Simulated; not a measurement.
# Ni5B, r2SCAN: a self-consistent calculation at fixed positions

Program: an electronic-structure code (development build), plane waves with its own PAW datasets. The system is an isolated atom, molecule or cluster in a periodic box.

## Input

Lengths are in Å, energies in eV and positions fractional. Keys for the starting density, mixing and convergence are left out.

```yaml
crystal:
  lattice:
    - [15.037617, 0.0, 0.0]
    - [0.0, 15.037617, 0.0]
    - [0.0, 0.0, 15.037617]
  atoms:
    - { symbol: Ni, position: [0.392214455, 0.57630082, 0.602739281] }
    - { symbol: Ni, position: [0.392214455, 0.57630082, 0.397260719] }
    - { symbol: Ni, position: [0.5, 0.5, 0.5] }
    - { symbol: B, position: [0.5, 0.351834455, 0.5] }
    - { symbol: Ni, position: [0.607785545, 0.57630082, 0.602739281] }
    - { symbol: Ni, position: [0.607785545, 0.57630082, 0.397260719] }
kpoints:
  mp_grid: { grid: [1, 1, 1], shift: [0.0, 0.0, 0.0] }
magnetization:
  spin_polarized: false
scf:
  occupations: { method: gaussian, width: 0.0228 }
  lower_state_search: "off"
hamiltonian:
  pseudopotentials: { kind: paw }
  xc: r2scan
basis:
  ecutwfc: 500
```

## Result

- Free energy: -29360.4328 eV per cell, -4893.4055 eV per atom (its zero depends on the PAW datasets)
- Energy extrapolated to zero smearing: -29360.4229 eV per cell
- Valence electrons: 93
- k-points at the start of the run: 1
- Spin: not polarised

Electrons near each atom are the smooth valence density's integral over a sphere (radii in Å: Ni 1.38, B 1.15). The spheres may overlap, only waves up to 11 Å⁻¹ are summed, and the values aren't ionic charges.

| Atom | Electrons |
|---|---|
| Ni 1 | 16.94 |
| Ni 2 | 16.94 |
| Ni 3 | 17.34 |
| B 4 | 1.96 |
| Ni 5 | 16.94 |
| Ni 6 | 16.94 |

Long-wave Fourier components of the smooth valence density, as its integral over the cell times exp(-iG·r), in electrons:

| h k l | d, Å | Re | Im |
|---|---|---|---|
| 0 0 1 | 15.038 | -77.6 | 0.00 |
| 0 1 0 | 15.038 | -82.5 | 30.3 |
| 1 0 0 | 15.038 | -76.1 | 0.00 |
| 0 1 1 | 10.633 | 69.0 | -23.6 |
| 0 1 -1 | 10.633 | 69.0 | -23.6 |
| 1 0 1 | 10.633 | 64.1 | 0.00 |
| 1 0 -1 | 10.633 | 64.1 | 0.00 |
| 1 1 0 | 10.633 | 67.7 | -22.9 |
| 1 -1 0 | 10.633 | 67.7 | 22.9 |
| 1 1 1 | 8.682 | -57.2 | 17.7 |
| 1 1 -1 | 8.682 | -57.2 | 17.7 |
| 1 -1 1 | 8.682 | -57.2 | -17.7 |
| 1 -1 -1 | 8.682 | -57.2 | -17.7 |
| 0 0 2 | 7.519 | 39.0 | 0.00 |

This state isn't known to be the ground state.
